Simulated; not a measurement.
# S4Ge4, PBE: a self-consistent calculation at fixed positions

Program: an electronic-structure code (development build), plane waves with its own PAW datasets. The cell matches entry 8104282 of the Crystallography Open Database, at 1.040 times its volume per atom.

## Input

Lengths are in Å, energies in eV and positions fractional. Keys for the starting density, mixing and convergence are left out.

```yaml
crystal:
  lattice:
    - [10.620495, 0.0, 0.0]
    - [0.0, 3.694526, 0.0]
    - [0.0, 0.0, 4.356217]
  atoms:
    - { symbol: S, position: [0.8495, 0.25, 0.5023] }
    - { symbol: S, position: [0.6505, 0.75, 0.0023] }
    - { symbol: S, position: [0.3495, 0.25, 0.9977] }
    - { symbol: S, position: [0.1505, 0.75, 0.4977] }
    - { symbol: Ge, position: [0.1221, 0.25, 0.1277] }
    - { symbol: Ge, position: [0.3779, 0.75, 0.6277] }
    - { symbol: Ge, position: [0.6221, 0.25, 0.3723] }
    - { symbol: Ge, position: [0.8779, 0.75, 0.8723] }
kpoints:
  mp_grid: { grid: [2, 5, 4], shift: [0.0, 0.0, 0.5] }
magnetization:
  spin_polarized: false
scf:
  occupations: { method: fermi_dirac }
  lower_state_search: "off"
hamiltonian:
  pseudopotentials: { kind: paw }
  xc: pbe
basis:
  ecutwfc: 420
```

## Result

- Free energy: -20790.2894 eV per cell, -2598.7862 eV per atom (its zero depends on the PAW datasets)
- Energy extrapolated to zero smearing: -20790.2891 eV per cell
- Valence electrons: 80
- k-points at the start of the run: 12
- Spin: not polarised

Electrons near each atom are the smooth valence density's integral over a sphere (radii in Å: S 1.32, Ge 1.40). The spheres may overlap, only waves up to 11 Å⁻¹ are summed, and the values aren't ionic charges.

| Atom | Electrons |
|---|---|
| S 1 | 5.32 |
| S 2 | 5.32 |
| S 3 | 5.32 |
| S 4 | 5.32 |
| Ge 5 | 12.64 |
| Ge 6 | 12.64 |
| Ge 7 | 12.64 |
| Ge 8 | 12.64 |

Long-wave Fourier components of the smooth valence density, as its integral over the cell times exp(-iG·r), in electrons:

| h k l | d, Å | Re | Im |
|---|---|---|---|
| 2 0 0 | 5.310 | -3.93 | 0.00 |
| 1 0 1 | 4.030 | 13.2 | 0.00 |
| 1 0 -1 | 4.030 | 13.2 | 0.00 |
| 2 0 1 | 3.368 | -29.3 | 0.00 |
| 2 0 -1 | 3.368 | 29.3 | 0.00 |
| 2 1 0 | 3.033 | -28.4 | 0.00 |
| 2 -1 0 | 3.033 | 28.4 | 0.00 |
| 0 1 1 | 2.818 | -26.3 | 0.00 |
| 0 1 -1 | 2.818 | 26.3 | 0.00 |
| 3 0 1 | 2.747 | -8.29 | 0.00 |
| 3 0 -1 | 2.747 | -8.29 | 0.00 |
| 1 1 1 | 2.723 | -24.7 | 0.00 |
| 1 1 -1 | 2.723 | -24.7 | 0.00 |
| 1 -1 1 | 2.723 | 24.7 | 0.00 |

This state isn't known to be the ground state.
